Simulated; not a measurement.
# Tl2K2, a composed functional: a self-consistent calculation at fixed positions

Program: an electronic-structure code (development build), plane waves with its own PAW datasets. The cell is a known structure type with other elements put in, at an estimated volume. It was generated, and needn't be a real material.

## Input

Lengths are in Å, energies in eV and positions fractional. Keys for the starting density, mixing and convergence are left out.

```yaml
crystal:
  lattice:
    - [0.0, 4.124027, 4.124027]
    - [4.124027, 0.0, 4.124027]
    - [4.124027, 4.124027, 0.0]
  atoms:
    - { symbol: Tl, position: [0.5, 0.5, 0.5] }
    - { symbol: Tl, position: [0.75, 0.75, 0.75] }
    - { symbol: K, position: [0.0, 0.0, 0.0] }
    - { symbol: K, position: [0.25, 0.25, 0.25] }
kpoints:
  mp_grid: { grid: [2, 2, 2], shift: [0, 0, 0] }
magnetization:
  spin_polarized: false
scf:
  occupations: { method: fermi_dirac }
hamiltonian:
  pseudopotentials: { kind: paw }
  xc: { exchange: pbesol, correlation: pbesol, exx: { coeff: 0.084 } }
basis:
  ecutwfc: 420
```

## Result

The hybrid ran on the mesh above. Its free energy and density were then corrected to a 4×4×4 mesh, by adding the change that a PBEsol run showed between the two meshes.

- Free energy: -25656.5249 eV per cell, -6414.1312 eV per atom (its zero depends on the PAW datasets)
- Valence electrons: 44
- k-points at the start of the run: 3
- Spin: not polarised

Electrons near each atom are the smooth valence density's integral over a sphere (radii in Å: Tl 1.40, K 1.40). The spheres may overlap, only waves up to 11 Å⁻¹ are summed, and the values aren't ionic charges.

| Atom | Electrons |
|---|---|
| Tl 1 | 11.23 |
| Tl 2 | 11.23 |
| K 3 | 7.84 |
| K 4 | 7.84 |

Long-wave Fourier components of the smooth valence density, as the integral over the cell of the density times exp(-iG·r), in electrons:

| h k l | d, Å | Re | Im |
|---|---|---|---|
| 0 0 1 | 4.762 | -3.18 | 3.18 |
| 0 1 0 | 4.762 | -3.18 | 3.18 |
| 1 0 0 | 4.762 | -3.18 | 3.18 |
| 1 1 1 | 4.762 | -3.18 | -3.18 |
| 0 1 -1 | 2.916 | 23.1 | 0.00 |
| 1 0 -1 | 2.916 | 23.1 | 0.00 |
| 1 1 2 | 2.916 | 23.1 | 0.00 |
| 1 2 1 | 2.916 | 23.1 | 0.00 |
| 1 -1 0 | 2.916 | 23.1 | 0.00 |
| 2 1 1 | 2.916 | 23.1 | 0.00 |
| 0 1 2 | 2.487 | -1.26 | -1.26 |
| 0 2 1 | 2.487 | -1.26 | -1.26 |
| 1 0 2 | 2.487 | -1.26 | -1.26 |
| 1 1 -1 | 2.487 | -1.26 | 1.26 |

This state isn't known to be the ground state.
